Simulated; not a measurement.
# SmRuGa3, PBE: a self-consistent calculation at fixed positions

Program: an electronic-structure code (development build), plane waves with its own PAW datasets. The cell is a known structure type with other elements put in, then strained and with its atoms displaced. It was generated, and needn't be a real material.

## Input

Lengths are in Å, energies in eV and positions fractional. Keys for the starting density, mixing and convergence are left out.

```yaml
crystal:
  lattice:
    - [-0.025312, 4.184203, 0.002519]
    - [4.164952, -0.025312, -0.046901]
    - [2.129558, 2.076237, -5.338578]
  atoms:
    - { symbol: Sm, position: [0.161906, 0.096356, 0.692371] }
    - { symbol: Ru, position: [0.503451, 0.555138, 0.943824] }
    - { symbol: Ga, position: [0.920191, 0.408305, 0.207801] }
    - { symbol: Ga, position: [0.404539, 0.891977, 0.244329] }
    - { symbol: Ga, position: [0.715752, 0.855568, 0.480423] }
kpoints:
  mp_grid: { grid: [5, 5, 4], shift: [0.0, 0.5, 0.0] }
magnetization:
  spin_polarized: false
scf:
  occupations: { method: fermi_dirac }
  lower_state_search: "off"
hamiltonian:
  pseudopotentials: { kind: paw }
  xc: pbe
basis:
  ecutwfc: 420
```

## Result

- Free energy: -25468.3972 eV per cell, -5093.6794 eV per atom (its zero depends on the PAW datasets)
- Energy extrapolated to zero smearing: -25468.0183 eV per cell
- Valence electrons: 71
- k-points at the start of the run: 51
- Spin: not polarised

Electrons near each atom are the smooth valence density's integral over a sphere (radii in Å: Sm 1.40, Ru 1.40, Ga 1.40). The spheres may overlap, only waves up to 11 Å⁻¹ are summed, and the values aren't ionic charges.

| Atom | Electrons |
|---|---|
| Sm 1 | 13.77 |
| Ru 2 | 15.24 |
| Ga 3 | 12.37 |
| Ga 4 | 12.30 |
| Ga 5 | 12.65 |

Long-wave Fourier components of the smooth valence density, as its integral over the cell times exp(-iG·r), in electrons:

| h k l | d, Å | Re | Im |
|---|---|---|---|
| 0 0 1 | 5.315 | 0.29 | -7.08 |
| 0 1 1 | 3.907 | -15.6 | 0.65 |
| 1 0 0 | 3.895 | -7.88 | 0.28 |
| 1 0 1 | 3.892 | -0.17 | -4.20 |
| 0 1 0 | 3.848 | 3.48 | 6.90 |
| 1 -1 0 | 2.969 | 4.55 | 8.03 |
| 1 1 1 | 2.934 | 8.54 | 3.90 |
| 0 1 2 | 2.729 | -15.0 | 5.72 |
| 1 0 -1 | 2.705 | -12.4 | -5.77 |
| 1 0 2 | 2.703 | -15.7 | 2.32 |
| 0 1 -1 | 2.669 | -21.4 | -6.07 |
| 0 0 2 | 2.658 | -6.64 | -2.32 |
| 1 -1 -1 | 2.611 | -6.69 | -27.4 |
| 1 1 2 | 2.585 | -3.43 | 26.5 |

This state isn't known to be the ground state.
